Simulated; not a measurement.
# Ag2Sb2Li2, r2SCAN: a self-consistent calculation at fixed positions

Program: an electronic-structure code (development build), plane waves with its own PAW datasets. The cell is a known structure type with other elements put in, then strained and with its atoms displaced. It was generated, and needn't be a real material.

## Input

Lengths are in Å, energies in eV and positions fractional. Keys for the starting density, mixing and convergence are left out.

```yaml
crystal:
  lattice:
    - [2.184259, 3.893575, -0.063568]
    - [-2.043216, 3.812143, -0.067318]
    - [0.007116, -0.14337, 8.368618]
  atoms:
    - { symbol: Ag, position: [0.02163, 0.009818, 0.996075] }
    - { symbol: Ag, position: [0.008188, 0.961765, 0.470411] }
    - { symbol: Sb, position: [0.389722, 0.306004, 0.752279] }
    - { symbol: Sb, position: [0.628772, 0.678003, 0.254774] }
    - { symbol: Li, position: [0.324634, 0.304189, 0.24735] }
    - { symbol: Li, position: [0.69544, 0.627665, 0.748438] }
kpoints:
  mp_grid: { grid: [5, 5, 2], shift: [0.5, 0.0, 0.0] }
magnetization:
  spin_polarized: false
scf:
  occupations: { method: fermi_dirac, width: 0.1399 }
  lower_state_search: "off"
hamiltonian:
  pseudopotentials: { kind: paw }
  xc: r2scan
basis:
  ecutwfc: 500
```

## Result

- Free energy: -28615.5522 eV per cell, -4769.2587 eV per atom (its zero depends on the PAW datasets)
- Energy extrapolated to zero smearing: -28615.4265 eV per cell
- Valence electrons: 74
- k-points at the start of the run: 26
- Spin: not polarised

Electrons near each atom are the smooth valence density's integral over a sphere (radii in Å: Ag 1.40, Sb 1.40, Li 1.40). The spheres may overlap, only waves up to 11 Å⁻¹ are summed, and the values aren't ionic charges.

| Atom | Electrons |
|---|---|
| Ag 1 | 17.85 |
| Ag 2 | 17.86 |
| Sb 3 | 13.10 |
| Sb 4 | 13.14 |
| Li 5 | 3.06 |
| Li 6 | 2.99 |

Long-wave Fourier components of the smooth valence density, as its integral over the cell times exp(-iG·r), in electrons:

| h k l | d, Å | Re | Im |
|---|---|---|---|
| 0 0 1 | 8.365 | 0.11 | -2.86 |
| 0 0 2 | 4.183 | 2.59 | 7.18 |
| 1 1 0 | 3.849 | 19.1 | -0.46 |
| 1 0 0 | 3.764 | 11.8 | -1.72 |
| 0 1 0 | 3.647 | 18.0 | 1.65 |
| 1 1 -1 | 3.543 | 15.3 | -3.37 |
| 1 1 1 | 3.452 | -14.5 | -6.36 |
| 1 0 -1 | 3.451 | -9.54 | 1.26 |
| 1 0 1 | 3.414 | 9.89 | -4.25 |
| 0 1 -1 | 3.366 | -14.5 | -2.52 |
| 0 1 1 | 3.320 | 15.7 | -6.37 |
| 1 1 -2 | 2.882 | 31.6 | -4.78 |
| 1 0 -2 | 2.818 | 36.7 | -7.50 |
| 0 0 3 | 2.788 | 2.15 | -5.51 |

This state isn't known to be the ground state.
